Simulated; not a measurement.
# Mn2Ti2O6, PBE: a self-consistent calculation at fixed positions

Program: an electronic-structure code (development build), plane waves with its own PAW datasets. The cell is strained, with displaced atoms. It was generated, and needn't be a real material.

## Input

Lengths are in Å, energies in eV and positions fractional. Keys for the starting density, mixing and convergence are left out.

```yaml
crystal:
  lattice:
    - [2.589061, 4.481716, 0.029044]
    - [-2.487103, 4.422851, 0.068027]
    - [-2.555291, 1.50383, 4.471433]
  atoms:
    - { symbol: Mn, position: [0.254983, 0.437293, 0.818883] }
    - { symbol: Mn, position: [0.737586, 0.452566, 0.29475] }
    - { symbol: Ti, position: [0.954277, 0.037218, 0.992493] }
    - { symbol: Ti, position: [0.507759, 0.992629, 0.476722] }
    - { symbol: O, position: [0.15864, 0.152257, 0.212782] }
    - { symbol: O, position: [0.735417, 0.917747, 0.198179] }
    - { symbol: O, position: [0.330324, 0.543029, 0.198895] }
    - { symbol: O, position: [0.186765, 0.182994, 0.682152] }
    - { symbol: O, position: [0.851644, 0.915141, 0.731164] }
    - { symbol: O, position: [0.608348, 0.510149, 0.698942] }
kpoints:
  mp_grid: { grid: [4, 5, 4], shift: [0.0, 0.5, 0.5] }
magnetization:
  spin_polarized: false
scf:
  occupations: { method: fermi_dirac }
  lower_state_search: "off"
hamiltonian:
  pseudopotentials: { kind: paw }
  xc: pbe
basis:
  ecutwfc: 420
```

## Result

- Free energy: -16204.0942 eV per cell, -1620.4094 eV per atom (its zero depends on the PAW datasets)
- Energy extrapolated to zero smearing: -16203.8899 eV per cell
- Valence electrons: 90
- k-points at the start of the run: 40
- Spin: not polarised

Electrons near each atom are the smooth valence density's integral over a sphere (radii in Å: Mn 1.40, Ti 1.40, O 0.95). The spheres may overlap, only waves up to 11 Å⁻¹ are summed, and the values aren't ionic charges.

| Atom | Electrons |
|---|---|
| Mn 1 | 14.64 |
| Mn 2 | 14.45 |
| Ti 3 | 12.70 |
| Ti 4 | 12.12 |
| O 5 | 5.76 |
| O 6 | 5.85 |
| O 7 | 5.75 |
| O 8 | 5.68 |
| O 9 | 5.71 |
| O 10 | 5.79 |

Long-wave Fourier components of the smooth valence density, as its integral over the cell times exp(-iG·r), in electrons:

| h k l | d, Å | Re | Im |
|---|---|---|---|
| 0 0 1 | 4.435 | 1.93 | -1.63 |
| 1 0 0 | 4.220 | -0.74 | 1.79 |
| 1 1 0 | 4.193 | -0.29 | 1.55 |
| 0 1 1 | 4.178 | 1.12 | -2.44 |
| 1 1 1 | 3.738 | -2.11 | 7.14 |
| 1 0 -1 | 3.705 | 0.89 | -9.65 |
| 0 1 0 | 3.609 | -1.58 | -11.2 |
| 0 1 2 | 2.677 | 25.7 | -5.36 |
| 1 0 1 | 2.661 | 25.3 | -2.74 |
| 1 1 -1 | 2.636 | 23.4 | 12.7 |
| 2 1 0 | 2.588 | 16.5 | 10.0 |
| 1 -1 -1 | 2.537 | 21.2 | 0.88 |
| 1 2 1 | 2.536 | 20.6 | 7.49 |
| 1 1 2 | 2.306 | -3.14 | -0.58 |

This state isn't known to be the ground state.
